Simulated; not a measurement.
# Pb3C6Se6, a composed functional: a self-consistent calculation at fixed positions

Program: an electronic-structure code (development build), plane waves with its own PAW datasets. The cell is a known structure type with other elements put in, at an estimated volume, with no exact symmetry. It was generated, and needn't be a real material.

## Input

Lengths are in Å, energies in eV and positions fractional. Keys for the starting density, mixing and convergence are left out.

```yaml
crystal:
  lattice:
    - [9.19108703, 0.04279206, 0.05513232]
    - [-4.55847913, 8.23391963, -0.09320746]
    - [0.02433964, -0.03346229, 4.14291271]
  atoms:
    - { symbol: Pb, position: [0.499528, 0.500021, 0.500166] }
    - { symbol: Pb, position: [0.999169, 0.499506, 0.504212] }
    - { symbol: Pb, position: [0.497093, 0.99837, 0.5078] }
    - { symbol: C, position: [0.910566, 0.822827, 0.000112] }
    - { symbol: C, position: [0.084812, 0.910295, 0.003164] }
    - { symbol: C, position: [0.174346, 0.088815, 0.000211] }
    - { symbol: C, position: [0.087258, 0.176934, 0.995804] }
    - { symbol: C, position: [0.912018, 0.090973, 0.995618] }
    - { symbol: C, position: [0.824933, 0.916743, 0.005027] }
    - { symbol: Se, position: [0.795769, 0.595025, 0.99537] }
    - { symbol: Se, position: [0.206856, 0.795756, 0.003504] }
    - { symbol: Se, position: [0.407756, 0.203129, 0.992144] }
    - { symbol: Se, position: [0.206374, 0.412989, 0.009754] }
    - { symbol: Se, position: [0.797631, 0.205429, 0.998339] }
    - { symbol: Se, position: [0.592483, 0.793981, 0.999174] }
kpoints:
  mp_grid: { grid: [3, 2, 4], shift: [0.0, 0.0, 0.5] }
magnetization:
  spin_polarized: false
scf:
  occupations: { method: fermi_dirac }
  lower_state_search: "off"
hamiltonian:
  pseudopotentials: { kind: paw }
  xc: { exchange: r2scan, correlation: pbesol }
basis:
  ecutwfc: 500
```

## Result

- Free energy: -70225.1752 eV per cell, -4681.6783 eV per atom (its zero depends on the PAW datasets)
- Energy extrapolated to zero smearing: -70225.1743 eV per cell
- Valence electrons: 162
- k-points at the start of the run: 12
- Spin: not polarised

Electrons near each atom are the smooth valence density's integral over a sphere (radii in Å: Pb 1.40, C 1.06, Se 1.40). The spheres may overlap, only waves up to 11 Å⁻¹ are summed, and the values aren't ionic charges.

| Atom | Electrons |
|---|---|
| Pb 1 | 11.80 |
| Pb 2 | 11.80 |
| Pb 3 | 11.81 |
| C 4 | 4.51 |
| C 5 | 4.44 |
| C 6 | 4.46 |
| C 7 | 4.50 |
| C 8 | 4.55 |
| C 9 | 4.46 |
| Se 10 | 15.28 |
| Se 11 | 15.26 |
| Se 12 | 15.28 |
| Se 13 | 15.20 |
| Se 14 | 15.35 |
| Se 15 | 15.29 |

Long-wave Fourier components of the smooth valence density, as its integral over the cell times exp(-iG·r), in electrons:

| h k l | d, Å | Re | Im |
|---|---|---|---|
| 0 1 0 | 8.254 | -5.12 | 0.65 |
| 1 0 0 | 8.062 | -4.96 | -0.24 |
| 1 -1 0 | 7.998 | -4.72 | 0.46 |
| 1 1 0 | 4.741 | -19.1 | -0.32 |
| 1 -2 0 | 4.702 | -19.3 | -1.06 |
| 2 -1 0 | 4.595 | -19.1 | 1.21 |
| 0 0 1 | 4.142 | 65.9 | 0.88 |
| 0 2 0 | 4.127 | -1.92 | -0.64 |
| 2 0 0 | 4.031 | -2.20 | 1.45 |
| 2 -2 0 | 3.999 | -1.42 | -0.31 |
| 0 1 -1 | 3.726 | 13.4 | -0.25 |
| 1 -1 1 | 3.706 | 15.3 | 0.04 |
| 1 0 1 | 3.688 | 12.7 | -0.73 |
| 1 0 -1 | 3.680 | 14.9 | 0.99 |

This state isn't known to be the ground state.
